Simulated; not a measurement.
# BaF6Cr, PBE: a self-consistent calculation at fixed positions

Program: an electronic-structure code (development build), plane waves with its own PAW datasets. The cell matches entry 1525278 of the Crystallography Open Database, at 1.002 times its volume per atom.

## Input

Lengths are in Å, energies in eV and positions fractional. Keys for the starting density, mixing and convergence are left out.

```yaml
crystal:
  lattice:
    - [3.666855, 2.117058, 2.380854]
    - [-3.666855, 2.117058, 2.380854]
    - [0.0, -4.234117, 2.380854]
  atoms:
    - { symbol: Ba, position: [0.5, 0.5, 0.5] }
    - { symbol: F, position: [0.26, 0.897, 0.26] }
    - { symbol: F, position: [0.26, 0.26, 0.897] }
    - { symbol: F, position: [0.897, 0.26, 0.26] }
    - { symbol: F, position: [0.74, 0.103, 0.74] }
    - { symbol: F, position: [0.103, 0.74, 0.74] }
    - { symbol: F, position: [0.74, 0.74, 0.103] }
    - { symbol: Cr, position: [0.0, 0.0, 0.0] }
kpoints:
  mp_grid: { grid: [4, 4, 4], shift: [0.5, 0.5, 0.5] }
magnetization:
  spin_polarized: false
scf:
  occupations: { method: fermi_dirac }
  lower_state_search: "off"
hamiltonian:
  pseudopotentials: { kind: paw }
  xc: pbe
basis:
  ecutwfc: 420
```

## Result

- Free energy: -14184.4809 eV per cell, -1773.0601 eV per atom (its zero depends on the PAW datasets)
- Energy extrapolated to zero smearing: -14184.3030 eV per cell
- Valence electrons: 66
- k-points at the start of the run: 10
- Spin: not polarised

Electrons near each atom are the smooth valence density's integral over a sphere (radii in Å: Ba 1.40, F 0.96, Cr 1.40). The spheres may overlap, only waves up to 11 Å⁻¹ are summed, and the values aren't ionic charges.

| Atom | Electrons |
|---|---|
| Ba 1 | 7.31 |
| F 2 | 6.72 |
| F 3 | 6.72 |
| F 4 | 6.72 |
| F 5 | 6.72 |
| F 6 | 6.72 |
| F 7 | 6.72 |
| Cr 8 | 15.25 |

Long-wave Fourier components of the smooth valence density, as its integral over the cell times exp(-iG·r), in electrons:

| h k l | d, Å | Re | Im |
|---|---|---|---|
| 1 0 0 | 4.746 | 13.9 | 0.00 |
| 0 0 1 | 4.746 | 13.9 | 0.00 |
| 0 1 0 | 4.746 | 13.9 | 0.00 |
| 0 1 -1 | 3.667 | 11.2 | 0.00 |
| 1 0 -1 | 3.667 | 11.2 | 0.00 |
| 1 -1 0 | 3.667 | 11.2 | 0.00 |
| 1 0 1 | 3.113 | 14.2 | 0.00 |
| 1 1 0 | 3.113 | 14.2 | 0.00 |
| 0 1 1 | 3.113 | 14.2 | 0.00 |
| 1 1 -1 | 2.902 | 15.1 | 0.00 |
| 1 -1 1 | 2.902 | 15.1 | 0.00 |
| 1 -1 -1 | 2.902 | 15.1 | 0.00 |
| 1 1 1 | 2.381 | -18.8 | 0.00 |
| 2 0 0 | 2.373 | -6.32 | 0.00 |

This state isn't known to be the ground state.
